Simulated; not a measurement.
# Ba2Mn4O6, r2SCAN +U: a self-consistent calculation at fixed positions

Program: an electronic-structure code (development build), plane waves with its own PAW datasets. The cell matches entry 2002227 of the Crystallography Open Database, at 1.044 times its volume per atom.

## Input

Lengths are in Å, energies in eV and positions fractional. Keys for the starting density, mixing and convergence are left out.

```yaml
crystal:
  lattice:
    - [-5.56368602, 2.22456125, 1.80197071]
    - [11.12737204, -4.44912249, 3.60394141]
    - [5.56368602, 2.22456125, -1.80197071]
  atoms:
    - { symbol: Ba, position: [0.5, 0.25, 0.0], spin: 0.0 }
    - { symbol: Ba, position: [0.5, 0.75, 0.0], spin: 0.0 }
    - { symbol: Mn, position: [0.5, 0.09415, 0.6883], spin: 4.5 }
    - { symbol: Mn, position: [0.5, 0.59415, 0.6883], spin: -4.5 }
    - { symbol: Mn, position: [0.5, 0.40585, 0.3117], spin: 4.5 }
    - { symbol: Mn, position: [0.5, 0.90585, 0.3117], spin: -4.5 }
    - { symbol: O, position: [0.0, 0.1015, 0.203], spin: 0.0 }
    - { symbol: O, position: [0.0, 0.6015, 0.203], spin: 0.0 }
    - { symbol: O, position: [0.0, 0.3985, 0.797], spin: 0.0 }
    - { symbol: O, position: [0.0, 0.8985, 0.797], spin: 0.0 }
    - { symbol: O, position: [0.5, 0.0, 0.5], spin: 0.0 }
    - { symbol: O, position: [0.5, 0.5, 0.5], spin: 0.0 }
kpoints:
  mp_grid: { grid: [6, 3, 4], shift: [0.0, 0.0, 0.0] }
magnetization:
  spin_polarized: true
scf:
  occupations: { method: fermi_dirac }
hamiltonian:
  pseudopotentials: { kind: paw }
  xc: r2scan
  hubbard:
    projectors: all-electron-ortho-atomic
    sites: [{ species: Mn, l: d, u_eff: 5.41 }]
basis:
  ecutwfc: 500
```

## Result

- Free energy: -30964.0231 eV per cell, -2580.3353 eV per atom (its zero depends on the PAW datasets)
- Energy extrapolated to zero smearing: -30964.0231 eV per cell
- Valence electrons: 116
- k-points at the start of the run: 38
- Spin: collinear
- Total spin moment of the cell: about 0.0 μB

Electrons near each atom are the smooth valence density's integral over a sphere (radii in Å: Ba 1.40, Mn 1.40, O 0.95). The spheres may overlap, only waves up to 11 Å⁻¹ are summed, and the values aren't ionic charges. The spin moments are the program's own, from other spheres that don't overlap.

| Atom | Electrons | Spin moment, μB |
|---|---|---|
| Ba 1 | 7.38 | 0.00 |
| Ba 2 | 7.38 | 0.00 |
| Mn 3 | 14.11 | 4.18 |
| Mn 4 | 14.11 | -4.18 |
| Mn 5 | 14.11 | 4.18 |
| Mn 6 | 14.11 | -4.18 |
| O 7 | 5.70 | 0.04 |
| O 8 | 5.70 | -0.04 |
| O 9 | 5.70 | 0.04 |
| O 10 | 5.70 | -0.04 |
| O 11 | 5.68 | 0.00 |
| O 12 | 5.68 | 0.00 |

Long-wave Fourier components of the smooth valence density, as its integral over the cell times exp(-iG·r), in electrons:

| h k l | d, Å | Re | Im |
|---|---|---|---|
| 1 -2 -1 | 5.564 | -30.9 | 0.00 |
| 1 -2 0 | 4.131 | -11.8 | 0.00 |
| 0 0 1 | 4.131 | -11.8 | 0.00 |
| 1 0 -1 | 3.429 | 24.0 | 0.00 |
| 0 2 0 | 3.429 | 24.0 | 0.00 |
| 2 -4 -1 | 2.849 | 20.3 | 0.00 |
| 1 -2 -2 | 2.849 | 20.3 | 0.00 |
| 1 0 0 | 2.800 | -36.9 | 0.00 |
| 0 2 -1 | 2.800 | -36.9 | 0.00 |
| 2 -4 -2 | 2.782 | 22.2 | 0.00 |
| 2 -2 -2 | 2.585 | -44.1 | 0.00 |
| 1 -4 -1 | 2.585 | -44.1 | 0.00 |
| 2 -2 -1 | 2.501 | 0.62 | 0.00 |
| 1 0 -2 | 2.501 | 0.62 | 0.00 |

This state isn't known to be the ground state.
